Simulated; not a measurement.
# B3NaSr3N6, r2SCAN: a self-consistent calculation at fixed positions

Program: an electronic-structure code (development build), plane waves with its own PAW datasets. The cell is a crystal's, with a point defect. It was generated, and needn't be a real material.

## Input

Lengths are in Å, energies in eV and positions fractional. Keys for the starting density, mixing and convergence are left out.

```yaml
crystal:
  lattice:
    - [-3.878124, 3.865667, 3.784325]
    - [3.978734, -3.942501, 3.96177]
    - [3.853533, 3.91791, -3.861159]
  atoms:
    - { symbol: B, position: [0.008695, 0.506446, 0.501743] }
    - { symbol: B, position: [0.502357, 0.996933, 0.483287] }
    - { symbol: B, position: [0.505146, 0.501651, 0.004326] }
    - { symbol: Na, position: [0.983528, 0.991162, 0.963012] }
    - { symbol: Sr, position: [0.502327, 0.993089, 0.996234] }
    - { symbol: Sr, position: [0.026684, 0.006119, 0.504949] }
    - { symbol: Sr, position: [0.97623, 0.464481, 0.002215] }
    - { symbol: "N", position: [0.010175, 0.323302, 0.339061] }
    - { symbol: "N", position: [0.324653, 0.988984, 0.331841] }
    - { symbol: "N", position: [0.002087, 0.671056, 0.680034] }
    - { symbol: "N", position: [0.656544, 0.994866, 0.664959] }
    - { symbol: "N", position: [0.315051, 0.308787, 0.984716] }
    - { symbol: "N", position: [0.64435, 0.657614, 0.982999] }
kpoints:
  mp_grid: { grid: [4, 3, 3], shift: [0.5, 0.0, 0.5] }
magnetization:
  spin_polarized: false
scf:
  occupations: { method: methfessel_paxton, width: 0.0212 }
  lower_state_search: "off"
hamiltonian:
  pseudopotentials: { kind: paw }
  xc: r2scan
total_charge: -1
basis:
  ecutwfc: 500
```

## Result

- Free energy: -14937.0804 eV per cell, -1149.0062 eV per atom (its zero depends on the PAW datasets)
- Energy extrapolated to zero smearing: -14937.0805 eV per cell
- Valence electrons: 79
- k-points at the start of the run: 18
- Spin: not polarised

Electrons near each atom are the smooth valence density's integral over a sphere (radii in Å: B 1.15, Na 1.40, Sr 1.40, N 1.02). The spheres may overlap, only waves up to 11 Å⁻¹ are summed, and the values aren't ionic charges.

| Atom | Electrons |
|---|---|
| B 1 | 4.22 |
| B 2 | 4.80 |
| B 3 | 4.58 |
| Na 4 | 8.37 |
| Sr 5 | 8.01 |
| Sr 6 | 8.02 |
| Sr 7 | 8.00 |
| N 8 | 5.00 |
| N 9 | 5.16 |
| N 10 | 4.99 |
| N 11 | 5.08 |
| N 12 | 4.96 |
| N 13 | 5.16 |

Long-wave Fourier components of the smooth valence density, as its integral over the cell times exp(-iG·r), in electrons:

| h k l | d, Å | Re | Im |
|---|---|---|---|
| 0 1 0 | 5.578 | 14.2 | -1.08 |
| 0 1 -1 | 5.544 | -1.23 | -2.36 |
| 1 -1 0 | 5.536 | -1.23 | 0.85 |
| 0 0 1 | 5.503 | 13.1 | 3.07 |
| 1 0 -1 | 5.436 | -1.27 | 1.53 |
| 1 0 0 | 5.436 | 12.7 | -0.51 |
| 1 -1 -1 | 3.915 | 6.38 | -0.84 |
| 1 -1 1 | 3.891 | 6.94 | 3.70 |
| 1 1 -1 | 3.872 | 7.34 | -1.57 |
| 1 -2 0 | 3.233 | -1.40 | -0.67 |
| 0 2 -1 | 3.222 | -1.89 | 0.92 |
| 1 -2 1 | 3.219 | -9.55 | 1.55 |
| 0 1 1 | 3.198 | -10.9 | 0.68 |
| 0 1 -2 | 3.179 | -0.71 | -4.36 |

This state isn't known to be the ground state.
